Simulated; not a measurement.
# Br4, r2SCAN0: a self-consistent calculation at fixed positions

Program: an electronic-structure code (development build), plane waves with its own PAW datasets. The cell matches entry 9013118 of the Crystallography Open Database, at 0.973 times its volume per atom.

## Input

Lengths are in Å, energies in eV and positions fractional. Keys for the starting density, mixing and convergence are left out.

```yaml
crystal:
  lattice:
    - [3.297818, 2.256162, 0.0]
    - [3.297818, -2.256162, 0.0]
    - [0.0, 0.0, -8.626931]
  atoms:
    - { symbol: Br, position: [0.1361, 0.8639, 0.8895] }
    - { symbol: Br, position: [0.3639, 0.6361, 0.3895] }
    - { symbol: Br, position: [0.8639, 0.1361, 0.1105] }
    - { symbol: Br, position: [0.6361, 0.3639, 0.6105] }
kpoints:
  mp_grid: { grid: [3, 3, 1], shift: [0, 0, 0] }
magnetization:
  spin_polarized: false
scf:
  occupations: { method: methfessel_paxton, width: 0.1774 }
hamiltonian:
  pseudopotentials: { kind: paw }
  xc: r2scan0
basis:
  ecutwfc: 500
```

## Result

The hybrid ran on the mesh above. Its free energy and density were then corrected to a 5×5×2 mesh, by adding the change that an r2SCAN run showed between the two meshes.

- Free energy: -11169.0125 eV per cell, -2792.2531 eV per atom (its zero depends on the PAW datasets)
- Valence electrons: 28
- k-points at the start of the run: 4
- Spin: not polarised

Electrons near each atom are the smooth valence density's integral over a sphere (radii in Å: Br 1.40). The spheres may overlap, only waves up to 11 Å⁻¹ are summed, and the values aren't ionic charges.

| Atom | Electrons |
|---|---|
| Br 1 | 6.05 |
| Br 2 | 6.05 |
| Br 3 | 6.05 |
| Br 4 | 6.05 |

Long-wave Fourier components of the smooth valence density, as its integral over the cell times exp(-iG·r), in electrons:

| h k l | d, Å | Re | Im |
|---|---|---|---|
| 0 0 2 | 4.314 | 3.31 | 0.00 |
| 0 1 1 | 3.419 | 6.81 | 0.00 |
| 0 1 -1 | 3.419 | 6.81 | 0.00 |
| 1 0 1 | 3.419 | 6.81 | 0.00 |
| 1 0 -1 | 3.419 | 6.81 | 0.00 |
| 1 1 0 | 3.298 | 12.6 | 0.00 |
| 0 1 2 | 2.819 | -7.38 | 0.00 |
| 0 1 -2 | 2.819 | 7.38 | 0.00 |
| 1 0 2 | 2.819 | 7.38 | 0.00 |
| 1 0 -2 | 2.819 | -7.38 | 0.00 |
| 1 1 2 | 2.620 | 1.60 | 0.00 |
| 1 1 -2 | 2.620 | 1.60 | 0.00 |
| 0 1 3 | 2.276 | -2.21 | 0.00 |
| 0 1 -3 | 2.276 | -2.21 | 0.00 |

This state isn't known to be the ground state.
